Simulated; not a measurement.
# Ge7O16, PBE +U: a self-consistent calculation at fixed positions

Program: an electronic-structure code (development build), plane waves with its own PAW datasets. The cell is a crystal's, with a point defect. It was generated, and needn't be a real material.

## Input

Lengths are in Å, energies in eV and positions fractional. Keys for the starting density, mixing and convergence are left out.

```yaml
crystal:
  lattice:
    - [4.43402164, 4.43402164, 0.0]
    - [-4.43402164, 4.43402164, 0.0]
    - [0.0, 0.0, 5.85290857]
  atoms:
    - { symbol: Ge, position: [0.0, 0.011968194, 0.484437222] }
    - { symbol: Ge, position: [0.5, 0.5, 0.0] }
    - { symbol: Ge, position: [0.5, 0.5, 0.5] }
    - { symbol: Ge, position: [0.512210778, 0.0, 0.265344949] }
    - { symbol: Ge, position: [0.512210778, 0.0, 0.734655051] }
    - { symbol: Ge, position: [0.0, 0.5, 0.25] }
    - { symbol: Ge, position: [0.0, 0.481179182, 0.749851698] }
    - { symbol: O, position: [0.301061933, 0.0, 0.0], spin: 1.0 }
    - { symbol: O, position: [0.304, 0.0, 0.5] }
    - { symbol: O, position: [0.804, 0.5, 0.0] }
    - { symbol: O, position: [0.804, 0.5, 0.5] }
    - { symbol: O, position: [0.698938067, 0.0, 0.0] }
    - { symbol: O, position: [0.696, 0.0, 0.5] }
    - { symbol: O, position: [0.196, 0.5, 0.0] }
    - { symbol: O, position: [0.196, 0.5, 0.5] }
    - { symbol: O, position: [0.5, 0.696, 0.25] }
    - { symbol: O, position: [0.5, 0.696, 0.75] }
    - { symbol: O, position: [0.0, 0.194110315, 0.247589687] }
    - { symbol: O, position: [0.0, 0.194110315, 0.752410313] }
    - { symbol: O, position: [0.5, 0.304, 0.25] }
    - { symbol: O, position: [0.5, 0.304, 0.75] }
    - { symbol: O, position: [0.0, 0.805889685, 0.247589687] }
    - { symbol: O, position: [0.0, 0.805889685, 0.752410313], spin: 1.0 }
kpoints:
  mp_grid: { grid: [3, 3, 3], shift: [0.5, 0.5, 0.0] }
magnetization:
  spin_polarized: true
scf:
  occupations: { method: fermi_dirac, width: 0.0121 }
hamiltonian:
  pseudopotentials: { kind: paw }
  xc: pbe
  hubbard:
    projectors: all-electron-ortho-atomic
    sites: [{ species: O, l: p, u_eff: 8.89 }]
basis:
  ecutwfc: 420
total_charge: -2
```

## Result

- Free energy: -39062.2694 eV per cell, -1698.3595 eV per atom (its zero depends on the PAW datasets)
- Energy extrapolated to zero smearing: -39062.2694 eV per cell
- Valence electrons: 196
- k-points at the start of the run: 14
- Spin: collinear
- Total spin moment of the cell: about 2.0 μB

Electrons near each atom are the smooth valence density's integral over a sphere (radii in Å: Ge 1.40, O 0.95). The spheres may overlap, only waves up to 11 Å⁻¹ are summed, and the values aren't ionic charges. The spin moments are the program's own, from other spheres that don't overlap.

| Atom | Electrons | Spin moment, μB |
|---|---|---|
| Ge 1 | 14.21 | 0.00 |
| Ge 2 | 14.15 | 0.00 |
| Ge 3 | 14.19 | 0.00 |
| Ge 4 | 14.23 | -0.02 |
| Ge 5 | 14.26 | -0.02 |
| Ge 6 | 14.15 | 0.00 |
| Ge 7 | 14.21 | 0.00 |
| O 8 | 5.52 | 0.75 |
| O 9 | 5.93 | 0.00 |
| O 10 | 5.91 | 0.00 |
| O 11 | 5.93 | 0.00 |
| O 12 | 5.69 | 0.27 |
| O 13 | 6.02 | 0.00 |
| O 14 | 5.91 | 0.00 |
| O 15 | 5.93 | 0.01 |
| O 16 | 5.93 | -0.01 |
| O 17 | 5.93 | -0.01 |
| O 18 | 5.85 | 0.01 |
| O 19 | 5.84 | 0.01 |
| O 20 | 5.93 | -0.01 |
| O 21 | 5.93 | -0.01 |
| O 22 | 5.80 | 0.01 |
| O 23 | 5.50 | 0.84 |

Long-wave Fourier components of the smooth valence density, as its integral over the cell times exp(-iG·r), in electrons:

| h k l | d, Å | Re | Im |
|---|---|---|---|
| 0 1 0 | 6.271 | -11.9 | -2.58 |
| 1 0 0 | 6.271 | -11.6 | 1.93 |
| 0 0 1 | 5.853 | -13.8 | -1.46 |
| 1 1 0 | 4.434 | -10.5 | -0.61 |
| 1 -1 0 | 4.434 | -10.5 | 4.16 |
| 0 1 1 | 4.279 | -11.3 | -0.26 |
| 0 1 -1 | 4.279 | -14.3 | 1.92 |
| 1 0 1 | 4.279 | -8.23 | -1.41 |
| 1 0 -1 | 4.279 | -8.24 | 1.35 |
| 1 1 1 | 3.534 | -6.32 | -0.24 |
| 1 1 -1 | 3.534 | -9.13 | 1.78 |
| 1 -1 1 | 3.534 | -9.17 | -1.79 |
| 1 -1 -1 | 3.534 | -6.41 | 0.23 |
| 0 2 0 | 3.135 | 74.9 | 0.60 |

This state isn't known to be the ground state.
